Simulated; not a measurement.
# Cu6S4K2, r2SCAN: a self-consistent calculation at fixed positions

Program: an electronic-structure code (development build), plane waves with its own PAW datasets. The cell is a slab in vacuum. It was generated, and needn't be a real material.

## Input

Lengths are in Å, energies in eV and positions fractional. Keys for the starting density, mixing and convergence are left out.

```yaml
crystal:
  lattice:
    - [7.555384, 0.0, 0.0]
    - [-3.649293, 7.978773, 0.0]
    - [0.0, 0.0, 20.10900418]
  atoms:
    - { symbol: Cu, position: [0.677021, 0.562692, 0.45470499] }
    - { symbol: Cu, position: [0.123946, 0.273922, 0.57730378] }
    - { symbol: S, position: [0.691565, 0.303294, 0.4299367] }
    - { symbol: S, position: [0.289233, 0.678232, 0.42269622] }
    - { symbol: Cu, position: [0.813729, 0.460543, 0.56517696] }
    - { symbol: Cu, position: [0.996308, 0.379581, 0.47013742] }
    - { symbol: K, position: [0.111467, 0.863057, 0.53159539] }
    - { symbol: K, position: [0.692736, 0.978809, 0.50098786] }
    - { symbol: Cu, position: [0.468584, 0.28063, 0.50764377] }
    - { symbol: Cu, position: [0.352547, 0.556167, 0.52696278] }
    - { symbol: S, position: [0.665362, 0.64936, 0.5657673] }
    - { symbol: S, position: [0.136376, 0.193841, 0.46334816] }
kpoints:
  mp_grid: { grid: [3, 3, 1], shift: [0.5, 0.5, 0.0] }
magnetization:
  spin_polarized: false
scf:
  occupations: { method: gaussian, width: 0.1249 }
  lower_state_search: "off"
hamiltonian:
  pseudopotentials: { kind: paw }
  xc: r2scan
efield:
  axis: 3
  dipole_correction: true
basis:
  ecutwfc: 500
```

## Result

- Free energy: -46493.7286 eV per cell, -3874.4774 eV per atom (its zero depends on the PAW datasets)
- Energy extrapolated to zero smearing: -46493.6982 eV per cell
- Valence electrons: 156
- k-points at the start of the run: 5
- Spin: not polarised

Electrons near each atom are the smooth valence density's integral over a sphere (radii in Å: Cu 1.40, S 1.32, K 1.40). The spheres may overlap, only waves up to 11 Å⁻¹ are summed, and the values aren't ionic charges.

| Atom | Electrons |
|---|---|
| Cu 1 | 18.30 |
| Cu 2 | 18.17 |
| S 3 | 5.30 |
| S 4 | 5.06 |
| Cu 5 | 18.21 |
| Cu 6 | 18.51 |
| K 7 | 7.84 |
| K 8 | 7.84 |
| Cu 9 | 18.42 |
| Cu 10 | 18.35 |
| S 11 | 5.31 |
| S 12 | 5.25 |

Long-wave Fourier components of the smooth valence density, as the integral over the cell of the density times exp(-iG·r), in electrons:

| h k l | d, Å | Re | Im |
|---|---|---|---|
| 0 0 1 | 20.109 | -147 | 8.96 |
| 0 0 2 | 10.055 | 123 | -15.7 |
| 0 1 0 | 7.979 | -63.4 | -33.2 |
| 0 1 1 | 7.416 | 65.0 | 28.2 |
| 0 1 -1 | 7.416 | 54.0 | 34.2 |
| 1 0 0 | 6.871 | 2.09 | 5.07 |
| 1 -1 0 | 6.786 | 12.2 | 2.20 |
| 0 0 3 | 6.703 | -89.7 | 18.7 |
| 1 0 1 | 6.502 | 3.57 | 0.98 |
| 1 0 -1 | 6.502 | -4.77 | -10.2 |
| 1 -1 1 | 6.430 | -13.6 | 3.31 |
| 1 -1 -1 | 6.430 | -9.64 | -6.87 |
| 0 1 2 | 6.250 | -57.9 | -20.5 |
| 0 1 -2 | 6.250 | -39.5 | -30.7 |

This state isn't known to be the ground state.
